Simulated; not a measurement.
# Tl2Sn2Se4, r2SCAN: a self-consistent calculation at fixed positions

Program: an electronic-structure code (development build), plane waves with its own PAW datasets. The cell is a known structure type with other elements put in, then strained and with its atoms displaced. It was generated, and needn't be a real material.

## Input

Lengths are in Å, energies in eV and positions fractional. Keys for the starting density, mixing and convergence are left out.

```yaml
crystal:
  lattice:
    - [-0.093691, -0.194639, 6.649433]
    - [4.196477, -4.430057, 3.388059]
    - [4.175281, 4.315171, -3.505636]
  atoms:
    - { symbol: Tl, position: [0.25326, 0.996218, 0.002587] }
    - { symbol: Tl, position: [0.756112, 0.982751, 0.992541] }
    - { symbol: Sn, position: [0.746671, 0.510277, 0.49772] }
    - { symbol: Sn, position: [0.253696, 0.491489, 0.501815] }
    - { symbol: Se, position: [0.661661, 0.51056, 0.825564] }
    - { symbol: Se, position: [0.157221, 0.185237, 0.516302] }
    - { symbol: Se, position: [0.376179, 0.484902, 0.200975] }
    - { symbol: Se, position: [0.856769, 0.801641, 0.507836] }
kpoints:
  mp_grid: { grid: [4, 3, 3], shift: [0.5, 0.5, 0.0] }
magnetization:
  spin_polarized: false
scf:
  occupations: { method: gaussian, width: 0.052 }
  lower_state_search: "off"
hamiltonian:
  pseudopotentials: { kind: paw }
  xc: r2scan
total_charge: -2
basis:
  ecutwfc: 500
```

## Result

- Free energy: -56890.0672 eV per cell, -7111.2584 eV per atom (its zero depends on the PAW datasets)
- Energy extrapolated to zero smearing: -56890.0630 eV per cell
- Valence electrons: 120
- k-points at the start of the run: 18
- Spin: not polarised

Electrons near each atom are the smooth valence density's integral over a sphere (radii in Å: Tl 1.40, Sn 1.40, Se 1.40). The spheres may overlap, only waves up to 11 Å⁻¹ are summed, and the values aren't ionic charges.

| Atom | Electrons |
|---|---|
| Tl 1 | 11.27 |
| Tl 2 | 11.27 |
| Sn 3 | 12.71 |
| Sn 4 | 12.59 |
| Se 5 | 15.19 |
| Se 6 | 15.20 |
| Se 7 | 15.33 |
| Se 8 | 15.27 |

Long-wave Fourier components of the smooth valence density, as its integral over the cell times exp(-iG·r), in electrons:

| h k l | d, Å | Re | Im |
|---|---|---|---|
| 0 1 0 | 6.062 | -20.4 | 1.55 |
| 0 0 1 | 5.893 | -19.6 | 1.55 |
| 1 1 -1 | 5.396 | 0.24 | 1.38 |
| 1 0 -1 | 5.277 | -2.43 | -1.03 |
| 1 1 0 | 5.128 | -1.23 | -1.60 |
| 1 0 0 | 5.099 | -1.24 | 1.31 |
| 0 1 -1 | 4.269 | 21.2 | -1.13 |
| 0 1 1 | 4.183 | 18.2 | 2.53 |
| 1 2 -1 | 3.386 | 34.9 | 2.51 |
| 1 1 -2 | 3.366 | -35.1 | -3.13 |
| 2 1 -1 | 3.320 | 13.4 | -2.28 |
| 1 0 -2 | 3.316 | 38.7 | 2.58 |
| 1 -1 -1 | 3.299 | -31.8 | 0.53 |
| 1 2 0 | 3.297 | -33.4 | -0.01 |

This state isn't known to be the ground state.
